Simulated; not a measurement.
# Cu2CdSnS4, LDA: a self-consistent calculation at fixed positions

Program: an electronic-structure code (development build), plane waves with its own PAW datasets. The cell is a known structure type with other elements put in, then strained and with its atoms displaced. It was generated, and needn't be a real material.

## Input

Lengths are in Å, energies in eV and positions fractional. Keys for the starting density, mixing and convergence are left out.

```yaml
crystal:
  lattice:
    - [-0.054001, 5.69506, -0.016795]
    - [5.579116, -0.054001, -0.06003]
    - [2.822483, 2.837295, -5.532044]
  atoms:
    - { symbol: Cu, position: [0.014924, 0.007794, 0.986118], spin: 1, spin_axis: [0.2411, 0.44399, -0.86298] }
    - { symbol: Cu, position: [0.734879, 0.234825, 0.51502], spin: 1, spin_axis: [-0.43671, -0.29951, 0.84828] }
    - { symbol: Cd, position: [0.239629, 0.729744, 0.511787] }
    - { symbol: Sn, position: [0.496847, 0.503752, 0.003333] }
    - { symbol: S, position: [0.375433, 0.882826, 0.74528] }
    - { symbol: S, position: [0.139958, 0.127912, 0.254685] }
    - { symbol: S, position: [0.866448, 0.352292, 0.757288] }
    - { symbol: S, position: [0.62592, 0.619876, 0.274829] }
kpoints:
  mp_grid: { grid: [4, 4, 4], shift: [0.0, 0.0, 0.0] }
magnetization:
  noncollinear: true
  spin_orbit: false
scf:
  occupations: { method: fermi_dirac }
hamiltonian:
  pseudopotentials: { kind: paw }
  xc: lda
basis:
  ecutwfc: 420
```

## Result

- Free energy: -30589.4965 eV per cell, -3823.6871 eV per atom (its zero depends on the PAW datasets)
- Energy extrapolated to zero smearing: -30589.4887 eV per cell
- Valence electrons: 96
- k-points at the start of the run: 36
- Spin: spinor wavefunctions, with every site's spin moment under 0.01 μB

Electrons near each atom are the smooth valence density's integral over a sphere (radii in Å: Cu 1.40, Cd 1.40, Sn 1.40, S 1.32). The spheres may overlap, only waves up to 11 Å⁻¹ are summed, and the values aren't ionic charges.

| Atom | Electrons |
|---|---|
| Cu 1 | 18.44 |
| Cu 2 | 18.56 |
| Cd 3 | 18.99 |
| Sn 4 | 12.33 |
| S 5 | 5.41 |
| S 6 | 5.41 |
| S 7 | 5.38 |
| S 8 | 5.34 |

Long-wave Fourier components of the smooth valence density, as its integral over the cell times exp(-iG·r), in electrons:

| h k l | d, Å | Re | Im |
|---|---|---|---|
| 0 0 1 | 5.493 | -6.71 | 4.22 |
| 1 0 1 | 5.069 | 6.37 | -0.24 |
| 1 0 0 | 5.042 | 4.97 | -1.87 |
| 0 1 1 | 5.017 | 7.51 | 1.38 |
| 0 1 0 | 4.930 | 6.00 | -1.51 |
| 1 -1 0 | 4.023 | -5.84 | 0.42 |
| 1 1 1 | 3.947 | -5.67 | -3.03 |
| 1 -1 -1 | 3.263 | 52.6 | 12.1 |
| 1 1 2 | 3.236 | 53.7 | 12.4 |
| 1 -1 1 | 3.228 | 51.4 | -14.2 |
| 1 1 0 | 3.175 | 51.7 | -8.02 |
| 0 1 2 | 3.092 | 4.79 | 1.15 |
| 1 0 2 | 3.089 | 6.19 | 2.37 |
| 1 0 -1 | 3.071 | 7.88 | -4.08 |

This state isn't known to be the ground state.
